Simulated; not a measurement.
# Li2CuO2, PBE with spin-orbit coupling: a self-consistent calculation at fixed positions

Program: an electronic-structure code (development build), plane waves with its own PAW datasets. The cell is strained, with displaced atoms. It was generated, and needn't be a real material.

## Input

Lengths are in Å, energies in eV and positions fractional. Keys for the starting density, mixing and convergence are left out.

```yaml
crystal:
  lattice:
    - [0.052962, 2.796268, 0.017918]
    - [3.453675, 0.067669, 0.009402]
    - [1.741256, 1.402596, -4.65859]
  atoms:
    - { symbol: Li, position: [0.278018, 0.779309, 0.453105] }
    - { symbol: Li, position: [0.707571, 0.228583, 0.566987] }
    - { symbol: Cu, position: [0.970689, 0.478534, 0.008959], spin: 1, spin_axis: [0.33697, 0.27143, -0.90154] }
    - { symbol: O, position: [0.357716, 0.356183, 0.306729] }
    - { symbol: O, position: [0.637507, 0.612747, 0.714109] }
kpoints:
  mp_grid: { grid: [7, 6, 4], shift: [0.5, 0.0, 0.0] }
magnetization:
  noncollinear: true
  spin_orbit: true
scf:
  occupations: { method: fermi_dirac }
hamiltonian:
  pseudopotentials: { kind: paw_fr }
  xc: pbe
basis:
  ecutwfc: 420
```

## Result

- Free energy: -8171.3372 eV per cell, -1634.2674 eV per atom (its zero depends on the PAW datasets)
- Energy extrapolated to zero smearing: -8171.3323 eV per cell
- Valence electrons: 37
- k-points at the start of the run: 168
- Spin: spinor wavefunctions
- Total spin moment of the cell: about (0.1, 0.3, -0.9) μB

Electrons near each atom are the smooth valence density's integral over a sphere (radii in Å: Li 1.40, Cu 1.40, O 0.95). The spheres may overlap, only waves up to 11 Å⁻¹ are summed, and the values aren't ionic charges. The spin moments are the program's own, under a smooth weight round each atom that overlaps its neighbours', so an atom can show some of a neighbour's spin and they needn't add up to the total.

| Atom | Electrons | Spin moment (x, y, z), μB |
|---|---|---|
| Li 1 | 4.65 | 0.01, 0.02, -0.06 |
| Li 2 | 4.84 | 0.01, 0.02, -0.06 |
| Cu 3 | 19.03 | 0.06, 0.17, -0.56 |
| O 4 | 5.75 | 0.03, 0.07, -0.23 |
| O 5 | 5.75 | 0.03, 0.07, -0.23 |

Long-wave Fourier components of the smooth valence density, as its integral over the cell times exp(-iG·r), in electrons:

| h k l | d, Å | Re | Im |
|---|---|---|---|
| 0 0 1 | 4.672 | 9.13 | -0.46 |
| 0 1 0 | 3.243 | -20.7 | -2.67 |
| 0 1 1 | 3.233 | -18.7 | -1.39 |
| 1 0 0 | 2.687 | 7.33 | 2.40 |
| 1 0 1 | 2.668 | 8.46 | 1.99 |
| 0 0 2 | 2.336 | 9.06 | -0.94 |
| 0 1 -1 | 2.318 | -7.55 | -1.39 |
| 0 1 2 | 2.307 | -7.18 | -0.25 |
| 1 1 1 | 2.214 | -8.26 | -2.72 |
| 1 -1 0 | 2.132 | -8.52 | -1.36 |
| 1 0 -1 | 2.093 | 19.2 | 3.48 |
| 1 0 2 | 2.067 | 19.2 | 0.01 |
| 1 1 0 | 2.011 | -8.75 | -3.61 |
| 1 1 2 | 1.991 | -11.0 | -2.58 |

This state isn't known to be the ground state.
